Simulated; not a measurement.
# K6N2, HSE06: a self-consistent calculation at fixed positions

Program: an electronic-structure code (development build), plane waves with its own PAW datasets. The cell is a known structure type with other elements put in, at an estimated volume. It was generated, and needn't be a real material.

## Input

Lengths are in Å, energies in eV and positions fractional. Keys for the starting density, mixing and convergence are left out.

```yaml
crystal:
  lattice:
    - [2.905236, 5.032015, 0.0]
    - [-2.905236, 5.032015, 0.0]
    - [0.0, 0.0, 10.31156]
  atoms:
    - { symbol: K, position: [0.3333, 0.3334, 0.56] }
    - { symbol: K, position: [0.6666, 0.6667, 0.06] }
    - { symbol: K, position: [0.3333, 0.3334, 0.94] }
    - { symbol: K, position: [0.6667, 0.6667, 0.44] }
    - { symbol: "N", position: [0.3333, 0.3334, 0.25] }
    - { symbol: "N", position: [0.6666, 0.6667, 0.75] }
    - { symbol: K, position: [0.0, 0.0, 0.25] }
    - { symbol: K, position: [0.0, 0.0, 0.75] }
kpoints:
  mp_grid: { grid: [2, 2, 1], shift: [0, 0, 0] }
magnetization:
  spin_polarized: false
scf:
  occupations: { method: fermi_dirac, width: 0.143 }
hamiltonian:
  pseudopotentials: { kind: paw }
  xc: hse06
basis:
  ecutwfc: 420
```

## Result

The hybrid ran on the mesh above. Its free energy and density were then corrected to a 4×4×2 mesh, by adding the change that a PBE run showed between the two meshes.

- Free energy: -9992.5704 eV per cell, -1249.0713 eV per atom (its zero depends on the PAW datasets)
- Valence electrons: 64
- k-points at the start of the run: 4
- Spin: not polarised

Electrons near each atom are the smooth valence density's integral over a sphere (radii in Å: K 1.40, N 1.02). The spheres may overlap, only waves up to 11 Å⁻¹ are summed, and the values aren't ionic charges.

| Atom | Electrons |
|---|---|
| K 1 | 7.82 |
| K 2 | 7.82 |
| K 3 | 7.82 |
| K 4 | 7.82 |
| N 5 | 4.29 |
| N 6 | 4.29 |
| K 7 | 7.82 |
| K 8 | 7.82 |

Long-wave Fourier components of the smooth valence density, as the integral over the cell of the density times exp(-iG·r), in electrons:

| h k l | d, Å | Re | Im |
|---|---|---|---|
| 0 0 2 | 5.156 | -3.48 | 0.00 |
| 0 1 0 | 5.032 | -4.83 | 0.01 |
| 1 0 0 | 5.032 | -4.83 | 0.00 |
| 1 1 0 | 5.032 | -4.82 | 0.00 |
| 0 1 1 | 4.522 | 0.41 | 0.00 |
| 0 1 -1 | 4.522 | -0.41 | 0.00 |
| 1 0 1 | 4.522 | 0.41 | 0.00 |
| 1 0 -1 | 4.522 | -0.42 | 0.00 |
| 1 1 1 | 4.522 | -0.41 | 0.00 |
| 1 1 -1 | 4.522 | 0.42 | 0.00 |
| 0 1 2 | 3.601 | -16.1 | 0.00 |
| 0 1 -2 | 3.601 | -16.1 | 0.00 |
| 1 0 2 | 3.601 | -16.1 | 0.00 |
| 1 0 -2 | 3.601 | -16.1 | 0.00 |

This state isn't known to be the ground state.
